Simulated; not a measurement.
# Ni2As2O7, r2SCAN: a self-consistent calculation at fixed positions

Program: an electronic-structure code (development build), plane waves with its own PAW datasets. The cell is a known structure type with other elements put in, at an estimated volume. It was generated, and needn't be a real material.

## Input

Lengths are in Å, energies in eV and positions fractional. Keys for the starting density, mixing and convergence are left out.

```yaml
crystal:
  lattice:
    - [3.22286717, 4.19368159, 0.0]
    - [3.22286717, -4.19368159, 0.0]
    - [0.91881802, 0.0, -4.40967444]
  atoms:
    - { symbol: Ni, position: [0.30427, 0.69573, 0.5] }
    - { symbol: Ni, position: [0.69573, 0.30427, 0.5] }
    - { symbol: As, position: [0.22491, 0.22491, 0.08914] }
    - { symbol: As, position: [0.77509, 0.77509, 0.91086] }
    - { symbol: O, position: [0.0, 0.0, 0.0] }
    - { symbol: O, position: [0.3843, 0.3843, 0.7828] }
    - { symbol: O, position: [0.6157, 0.6157, 0.2172] }
    - { symbol: O, position: [0.3885, 0.0803, 0.2753] }
    - { symbol: O, position: [0.9197, 0.6115, 0.7247] }
    - { symbol: O, position: [0.6115, 0.9197, 0.7247] }
    - { symbol: O, position: [0.0803, 0.3885, 0.2753] }
kpoints:
  mp_grid: { grid: [4, 4, 4], shift: [0.5, 0.5, 0.0] }
magnetization:
  spin_polarized: false
scf:
  occupations: { method: fermi_dirac }
  lower_state_search: "off"
hamiltonian:
  pseudopotentials: { kind: paw }
  xc: r2scan
basis:
  ecutwfc: 500
```

## Result

- Free energy: -25388.8541 eV per cell, -2308.0776 eV per atom (its zero depends on the PAW datasets)
- Energy extrapolated to zero smearing: -25388.6863 eV per cell
- Valence electrons: 108
- k-points at the start of the run: 22
- Spin: not polarised

Electrons near each atom are the smooth valence density's integral over a sphere (radii in Å: Ni 1.38, As 1.40, O 0.95). The spheres may overlap, only waves up to 11 Å⁻¹ are summed, and the values aren't ionic charges.

| Atom | Electrons |
|---|---|
| Ni 1 | 17.36 |
| Ni 2 | 17.36 |
| As 3 | 19.15 |
| As 4 | 19.15 |
| O 5 | 6.27 |
| O 6 | 6.03 |
| O 7 | 6.03 |
| O 8 | 6.00 |
| O 9 | 6.00 |
| O 10 | 6.00 |
| O 11 | 6.00 |

Long-wave Fourier components of the smooth valence density, as its integral over the cell times exp(-iG·r), in electrons:

| h k l | d, Å | Re | Im |
|---|---|---|---|
| 0 1 0 | 5.043 | -8.30 | 0.00 |
| 1 0 0 | 5.043 | -8.30 | 0.00 |
| 0 0 1 | 4.410 | -6.73 | 0.00 |
| 1 -1 0 | 4.194 | 7.68 | 0.00 |
| 1 0 1 | 3.625 | -0.14 | 0.00 |
| 0 1 1 | 3.625 | -0.14 | 0.00 |
| 1 1 0 | 3.155 | -4.21 | 0.00 |
| 1 0 -1 | 3.080 | 29.4 | 0.00 |
| 0 1 -1 | 3.080 | 29.4 | 0.00 |
| 1 -1 1 | 3.039 | 45.1 | 0.00 |
| 1 -1 -1 | 3.039 | 45.1 | 0.00 |
| 1 1 1 | 2.857 | -49.3 | 0.00 |
| 1 -2 0 | 2.556 | 20.5 | 0.00 |
| 2 -1 0 | 2.556 | 20.5 | 0.00 |

This state isn't known to be the ground state.
